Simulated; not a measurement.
# Pb, PBE: a self-consistent calculation at fixed positions

Program: an electronic-structure code (development build), plane waves with its own PAW datasets. The system is an isolated atom, molecule or cluster in a periodic box.

## Input

Lengths are in Å, energies in eV and positions fractional. Keys for the starting density, mixing and convergence are left out.

```yaml
crystal:
  lattice:
    - [7.997684, 0.0, 0.0]
    - [0.0, 7.997684, 0.0]
    - [0.0, 0.0, 7.997684]
  atoms:
    - { symbol: Pb, position: [0.5, 0.5, 0.5], spin: 2.0 }
kpoints:
  mp_grid: { grid: [1, 1, 1], shift: [0.0, 0.0, 0.0] }
magnetization:
  spin_polarized: true
scf:
  occupations: { method: fermi_dirac }
hamiltonian:
  pseudopotentials: { kind: paw }
  xc: pbe
basis:
  ecutwfc: 420
```

## Result

- Free energy: -11903.5847 eV per cell, -11903.5847 eV per atom (its zero depends on the PAW datasets)
- Energy extrapolated to zero smearing: -11903.4892 eV per cell
- Valence electrons: 14
- k-points at the start of the run: 1
- Spin: collinear
- Total spin moment of the cell: about 2.0 μB

Electrons near each atom are the smooth valence density's integral over a sphere (radii in Å: Pb 1.40). The spheres may overlap, only waves up to 11 Å⁻¹ are summed, and the values aren't ionic charges. The spin moments are the program's own, from other spheres that don't overlap.

| Atom | Electrons | Spin moment, μB |
|---|---|---|
| Pb 1 | 11.86 | 1.97 |

Long-wave Fourier components of the smooth valence density, as its integral over the cell times exp(-iG·r), in electrons:

| h k l | d, Å | Re | Im |
|---|---|---|---|
| 0 0 1 | 7.998 | -12.5 | 0.00 |
| 0 1 0 | 7.998 | -12.5 | 0.00 |
| 1 0 0 | 7.998 | -12.5 | 0.00 |
| 0 1 1 | 5.655 | 11.4 | 0.00 |
| 0 1 -1 | 5.655 | 11.4 | 0.00 |
| 1 0 1 | 5.655 | 11.4 | 0.00 |
| 1 0 -1 | 5.655 | 11.4 | 0.00 |
| 1 1 0 | 5.655 | 11.4 | 0.00 |
| 1 -1 0 | 5.655 | 11.4 | 0.00 |
| 1 1 1 | 4.617 | -10.4 | 0.00 |
| 1 1 -1 | 4.617 | -10.4 | 0.00 |
| 1 -1 1 | 4.617 | -10.4 | 0.00 |
| 1 -1 -1 | 4.617 | -10.4 | 0.00 |
| 0 0 2 | 3.999 | 9.48 | 0.00 |

This state isn't known to be the ground state.
